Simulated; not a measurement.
# RbZn4P3Te, a composed functional: a self-consistent calculation at fixed positions

Program: an electronic-structure code (development build), plane waves with its own PAW datasets. The cell is a crystal's, with a point defect. It was generated, and needn't be a real material.

## Input

Lengths are in Å, energies in eV and positions fractional. Keys for the starting density, mixing and convergence are left out.

```yaml
crystal:
  lattice:
    - [4.364746, 0.01009, -0.023151]
    - [0.01009, 4.35953, -0.014235]
    - [-0.057425, -0.03531, 10.90355]
  atoms:
    - { symbol: Rb, position: [0.009801, 0.999839, 0.498502] }
    - { symbol: Zn, position: [0.995683, 0.49713, 0.156638] }
    - { symbol: Zn, position: [0.505866, 0.999349, 0.161037] }
    - { symbol: Zn, position: [0.996329, 0.497159, 0.837486] }
    - { symbol: Zn, position: [0.494888, 0.990172, 0.845016] }
    - { symbol: P, position: [0.499949, 0.503756, 0.287798] }
    - { symbol: P, position: [0.504986, 0.501699, 0.717105] }
    - { symbol: P, position: [0.009012, 0.000271, 0.994502] }
    - { symbol: Te, position: [0.637931, 0.527111, 0.005003] }
kpoints:
  mp_grid: { grid: [4, 4, 2], shift: [0.5, 0.5, 0.0] }
magnetization:
  spin_polarized: false
scf:
  occupations: { method: fermi_dirac }
  lower_state_search: "off"
hamiltonian:
  pseudopotentials: { kind: paw }
  xc: { exchange: { pbe: 0.72, rpw86: 0.28 }, correlation: pbe }
total_charge: 2
basis:
  ecutwfc: 420
```

## Result

- Free energy: -25871.1921 eV per cell, -2874.5769 eV per atom (its zero depends on the PAW datasets)
- Energy extrapolated to zero smearing: -25871.1592 eV per cell
- Valence electrons: 86
- k-points at the start of the run: 16
- Spin: not polarised

Electrons near each atom are the smooth valence density's integral over a sphere (radii in Å: Rb 1.40, Zn 1.40, P 1.39, Te 1.40). The spheres may overlap, only waves up to 11 Å⁻¹ are summed, and the values aren't ionic charges.

| Atom | Electrons |
|---|---|
| Rb 1 | 7.39 |
| Zn 2 | 11.38 |
| Zn 3 | 11.10 |
| Zn 4 | 11.28 |
| Zn 5 | 11.13 |
| P 6 | 4.11 |
| P 7 | 4.14 |
| P 8 | 4.28 |
| Te 9 | 14.23 |

Long-wave Fourier components of the smooth valence density, as its integral over the cell times exp(-iG·r), in electrons:

| h k l | d, Å | Re | Im |
|---|---|---|---|
| 0 0 1 | 10.903 | 34.5 | -0.36 |
| 0 0 2 | 5.452 | -0.40 | -0.25 |
| 1 0 0 | 4.364 | -4.94 | 9.26 |
| 0 1 0 | 4.359 | -9.00 | 2.45 |
| 1 0 -1 | 4.067 | -9.98 | 8.63 |
| 0 1 -1 | 4.057 | -12.4 | 2.13 |
| 0 1 1 | 4.039 | -13.1 | 2.07 |
| 1 0 1 | 4.037 | -8.40 | 9.85 |
| 0 0 3 | 3.634 | -25.3 | -1.04 |
| 1 0 -2 | 3.425 | 3.04 | 7.20 |
| 0 1 -2 | 3.416 | 1.69 | 0.30 |
| 0 1 2 | 3.394 | 0.85 | 2.89 |
| 1 0 2 | 3.390 | 5.20 | 7.12 |
| 1 1 0 | 3.091 | -19.3 | -10.0 |

This state isn't known to be the ground state.
